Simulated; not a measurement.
# O4Ga2Au2Ir2, LDA: a self-consistent calculation at fixed positions

Program: an electronic-structure code (development build), plane waves with its own PAW datasets. The cell is a stack of two films. It was generated, and needn't be a real material.

## Input

Lengths are in Å, energies in eV and positions fractional. Keys for the starting density, mixing and convergence are left out.

```yaml
crystal:
  lattice:
    - [2.884748, -0.015393, 0.017669]
    - [-1.429041, -2.518169, -0.031459]
    - [0.110703, 0.163681, 17.968227]
  atoms:
    - { symbol: O, position: [0.890478, 0.89787, 0.684594], spin: 0.0 }
    - { symbol: O, position: [0.424009, 0.243329, 0.309067], spin: 0.0 }
    - { symbol: O, position: [0.908425, 0.920324, 0.193081], spin: 0.0 }
    - { symbol: O, position: [0.49902, 0.209358, 0.555982], spin: 0.0 }
    - { symbol: Ga, position: [0.160434, 0.509085, 0.629001], spin: 0.0 }
    - { symbol: Ga, position: [0.222561, 0.609178, 0.251911], spin: 0.0 }
    - { symbol: Au, position: [0.893771, 0.897557, 0.050386], spin: 0.0 }
    - { symbol: Au, position: [0.62447, 0.283761, 0.427249], spin: 0.0 }
    - { symbol: Ir, position: [0.41009, 0.603874, 0.831312], spin: 1.0 }
    - { symbol: Ir, position: [0.020042, 0.971978, 0.930162], spin: 1.0 }
kpoints:
  mp_grid: { grid: [7, 7, 1], shift: [0.5, 0.0, 0.5] }
magnetization:
  spin_polarized: true
scf:
  occupations: { method: fermi_dirac, width: 0.0395 }
hamiltonian:
  pseudopotentials: { kind: paw }
  xc: lda
basis:
  ecutwfc: 420
```

## Result

- Free energy: -58685.4692 eV per cell, -5868.5469 eV per atom (its zero depends on the PAW datasets)
- Energy extrapolated to zero smearing: -58685.4522 eV per cell
- Valence electrons: 122
- k-points at the start of the run: 25
- Spin: collinear, with every site's spin moment under 0.01 μB

Electrons near each atom are the smooth valence density's integral over a sphere (radii in Å: O 0.95, Ga 1.40, Au 1.40, Ir 1.40). The spheres may overlap, only waves up to 11 Å⁻¹ are summed, and the values aren't ionic charges.

| Atom | Electrons |
|---|---|
| O 1 | 5.66 |
| O 2 | 5.74 |
| O 3 | 5.66 |
| O 4 | 5.53 |
| Ga 5 | 12.86 |
| Ga 6 | 13.37 |
| Au 7 | 18.13 |
| Au 8 | 17.69 |
| Ir 9 | 16.12 |
| Ir 10 | 16.65 |

Long-wave Fourier components of the smooth valence density, as its integral over the cell times exp(-iG·r), in electrons:

| h k l | d, Å | Re | Im |
|---|---|---|---|
| 0 0 1 | 17.965 | 7.24 | 0.44 |
| 0 0 2 | 8.982 | 6.07 | 9.41 |
| 0 0 3 | 5.988 | 7.14 | 11.1 |
| 0 0 4 | 4.491 | -6.02 | 2.10 |
| 0 0 5 | 3.593 | 10.3 | -36.3 |
| 0 0 6 | 2.994 | -14.5 | 1.47 |
| 0 0 7 | 2.566 | -2.71 | 3.85 |
| 0 1 0 | 2.525 | 0.55 | 4.95 |
| 1 0 0 | 2.517 | 6.73 | -4.66 |
| 0 1 -1 | 2.507 | 23.0 | 25.3 |
| 0 1 1 | 2.495 | 12.7 | 18.4 |
| 1 -1 0 | 2.493 | 12.4 | 2.43 |
| 1 0 1 | 2.493 | 22.9 | 3.33 |
| 1 0 -1 | 2.492 | 14.9 | 0.34 |

This state isn't known to be the ground state.
